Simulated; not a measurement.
# B2N2, PBE: a self-consistent calculation at fixed positions

Program: an electronic-structure code (development build), plane waves with its own PAW datasets. The cell matches entry 2016173 of the Crystallography Open Database, at 0.985 times its volume per atom.

## Input

Lengths are in Å, energies in eV and positions fractional. Keys for the starting density, mixing and convergence are left out.

```yaml
crystal:
  lattice:
    - [1.263747, 2.18887, 0.0]
    - [-1.263747, 2.18887, 0.0]
    - [0.0, 0.0, 6.565516]
  atoms:
    - { symbol: B, position: [0.0, 0.0, 0.5] }
    - { symbol: B, position: [0.3333, 0.3334, 0.0] }
    - { symbol: "N", position: [0.0, 0.0, 0.0] }
    - { symbol: "N", position: [0.3333, 0.3334, 0.5] }
kpoints:
  mp_grid: { grid: [8, 8, 3], shift: [0.0, 0.0, 0.5] }
magnetization:
  spin_polarized: false
scf:
  occupations: { method: fermi_dirac }
  lower_state_search: "off"
hamiltonian:
  pseudopotentials: { kind: paw }
  xc: pbe
basis:
  ecutwfc: 420
```

## Result

- Free energy: -1084.7935 eV per cell, -271.1984 eV per atom (its zero depends on the PAW datasets)
- Energy extrapolated to zero smearing: -1084.7935 eV per cell
- Valence electrons: 16
- k-points at the start of the run: 42
- Spin: not polarised

Electrons near each atom are the smooth valence density's integral over a sphere (radii in Å: B 1.15, N 1.02). The spheres may overlap, only waves up to 11 Å⁻¹ are summed, and the values aren't ionic charges.

| Atom | Electrons |
|---|---|
| B 1 | 4.38 |
| B 2 | 4.38 |
| N 3 | 5.49 |
| N 4 | 5.49 |

Long-wave Fourier components of the smooth valence density, as its integral over the cell times exp(-iG·r), in electrons:

| h k l | d, Å | Re | Im |
|---|---|---|---|
| 0 0 2 | 3.283 | 10.3 | 0.00 |
| 0 1 0 | 2.189 | 1.58 | -2.74 |
| 1 0 0 | 2.189 | 1.58 | -2.74 |
| 1 1 0 | 2.189 | 1.58 | 2.74 |
| 0 1 1 | 2.076 | 2.62 | 1.52 |
| 0 1 -1 | 2.076 | 2.62 | 1.52 |
| 1 0 1 | 2.076 | 2.62 | 1.52 |
| 1 0 -1 | 2.076 | 2.62 | 1.52 |
| 1 1 1 | 2.076 | 2.62 | -1.52 |
| 1 1 -1 | 2.076 | 2.62 | -1.52 |
| 0 1 2 | 1.821 | 1.11 | -1.92 |
| 0 1 -2 | 1.821 | 1.11 | -1.92 |
| 1 0 2 | 1.821 | 1.11 | -1.92 |
| 1 0 -2 | 1.821 | 1.11 | -1.92 |

This state isn't known to be the ground state.
